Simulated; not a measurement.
# Sn4, a composed functional: a self-consistent calculation at fixed positions

Program: an electronic-structure code (development build), plane waves with its own PAW datasets. The cell is disordered. It was generated, and needn't be a real material.

## Input

Lengths are in Å, energies in eV and positions fractional. Keys for the starting density, mixing and convergence are left out.

```yaml
crystal:
  lattice:
    - [4.301197, -0.058632, -0.033381]
    - [0.818176, 4.182696, 0.476728]
    - [0.455367, -0.036578, 3.973421]
  atoms:
    - { symbol: Sn, position: [0.574088, 0.238855, 0.069897] }
    - { symbol: Sn, position: [0.986937, 0.116401, 0.538897] }
    - { symbol: Sn, position: [0.98829, 0.675008, 0.06875] }
    - { symbol: Sn, position: [0.491725, 0.657463, 0.524304] }
kpoints:
  mp_grid: { grid: [4, 4, 5], shift: [0.0, 0.5, 0.0] }
magnetization:
  spin_polarized: false
scf:
  occupations: { method: fermi_dirac }
  lower_state_search: "off"
hamiltonian:
  pseudopotentials: { kind: paw }
  xc: { exchange: r2scan, correlation: pbe }
basis:
  ecutwfc: 500
```

## Result

- Free energy: -24145.5826 eV per cell, -6036.3956 eV per atom (its zero depends on the PAW datasets)
- Energy extrapolated to zero smearing: -24145.5519 eV per cell
- Valence electrons: 56
- k-points at the start of the run: 40
- Spin: not polarised

Electrons near each atom are the smooth valence density's integral over a sphere (radii in Å: Sn 1.40). The spheres may overlap, only waves up to 11 Å⁻¹ are summed, and the values aren't ionic charges.

| Atom | Electrons |
|---|---|
| Sn 1 | 12.82 |
| Sn 2 | 12.78 |
| Sn 3 | 12.76 |
| Sn 4 | 12.76 |

Long-wave Fourier components of the smooth valence density, as its integral over the cell times exp(-iG·r), in electrons:

| h k l | d, Å | Re | Im |
|---|---|---|---|
| 1 0 0 | 4.218 | 1.05 | 5.70 |
| 0 1 0 | 4.197 | -1.94 | 0.61 |
| 0 0 1 | 3.954 | -1.45 | -4.48 |
| 1 1 0 | 3.257 | 11.0 | 3.20 |
| 0 1 1 | 3.045 | -4.49 | -0.12 |
| 1 0 1 | 3.018 | 2.69 | 4.07 |
| 1 0 -1 | 2.768 | -0.74 | 2.98 |
| 1 -1 0 | 2.756 | 2.23 | -1.47 |
| 0 1 -1 | 2.736 | -3.84 | -3.97 |
| 1 1 1 | 2.722 | -3.44 | 24.9 |
| 1 1 -1 | 2.348 | -15.9 | 17.0 |
| 1 -1 -1 | 2.275 | -5.65 | -23.3 |
| 1 -1 1 | 2.247 | -18.4 | -15.4 |
| 2 0 0 | 2.109 | 19.9 | -2.16 |

This state isn't known to be the ground state.
